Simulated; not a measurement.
# AuTi2S4, RPBE: a self-consistent calculation at fixed positions

Program: an electronic-structure code (development build), plane waves with its own PAW datasets. The cell is a known structure type with other elements put in, at an estimated volume. It was generated, and needn't be a real material.

## Input

Lengths are in Å, energies in eV and positions fractional. Keys for the starting density, mixing and convergence are left out.

```yaml
crystal:
  lattice:
    - [0.0, 5.33393781, 0.0]
    - [5.33393781, 0.0, 0.0]
    - [2.6669684, 2.6669684, -4.95547295]
  atoms:
    - { symbol: Au, position: [0.0, 0.0, 0.0] }
    - { symbol: Ti, position: [0.5, 0.5, 0.0], spin: 1, spin_axis: [0.88422, -0.38903, 0.25847] }
    - { symbol: Ti, position: [0.75, 0.25, 0.5], spin: 1, spin_axis: [-0.13243, -0.674, -0.72676] }
    - { symbol: S, position: [0.4049, 0.4092, 0.7252] }
    - { symbol: S, position: [0.5908, 0.1301, 0.2748] }
    - { symbol: S, position: [0.8699, 0.8656, 0.7252] }
    - { symbol: S, position: [0.1344, 0.5951, 0.2748] }
kpoints:
  mp_grid: { grid: [4, 4, 4], shift: [0.0, 0.0, 0.5] }
magnetization:
  noncollinear: true
  spin_orbit: false
scf:
  occupations: { method: fermi_dirac }
hamiltonian:
  pseudopotentials: { kind: paw }
  xc: rpbe
basis:
  ecutwfc: 420
```

## Result

- Free energy: -21798.6851 eV per cell, -3114.0979 eV per atom (its zero depends on the PAW datasets)
- Energy extrapolated to zero smearing: -21798.6054 eV per cell
- Valence electrons: 67
- k-points at the start of the run: 12
- Spin: spinor wavefunctions, with every site's spin moment under 0.01 μB

Electrons near each atom are the smooth valence density's integral over a sphere (radii in Å: Au 1.40, Ti 1.40, S 1.32). The spheres may overlap, only waves up to 11 Å⁻¹ are summed, and the values aren't ionic charges.

| Atom | Electrons |
|---|---|
| Au 1 | 17.91 |
| Ti 2 | 11.53 |
| Ti 3 | 11.52 |
| S 4 | 5.61 |
| S 5 | 5.61 |
| S 6 | 5.61 |
| S 7 | 5.61 |

Long-wave Fourier components of the smooth valence density, as its integral over the cell times exp(-iG·r), in electrons:

| h k l | d, Å | Re | Im |
|---|---|---|---|
| 0 0 1 | 4.955 | 12.9 | 0.00 |
| 0 1 0 | 4.697 | 4.50 | -9.26 |
| 1 0 0 | 4.697 | 4.50 | 9.26 |
| 0 1 1 | 4.697 | 4.50 | 9.26 |
| 1 0 1 | 4.697 | 4.50 | -9.26 |
| 1 -1 0 | 3.772 | 14.0 | 0.00 |
| 1 1 1 | 3.772 | 14.0 | 0.00 |
| 1 -1 1 | 3.001 | 26.2 | 10.4 |
| 1 -1 -1 | 3.001 | 26.2 | -10.4 |
| 1 1 0 | 3.001 | 26.2 | 10.4 |
| 1 1 2 | 3.001 | 26.2 | -10.4 |
| 0 1 2 | 2.809 | 5.14 | -6.93 |
| 0 1 -1 | 2.809 | 5.14 | 6.93 |
| 1 0 2 | 2.809 | 5.14 | 6.93 |

This state isn't known to be the ground state.
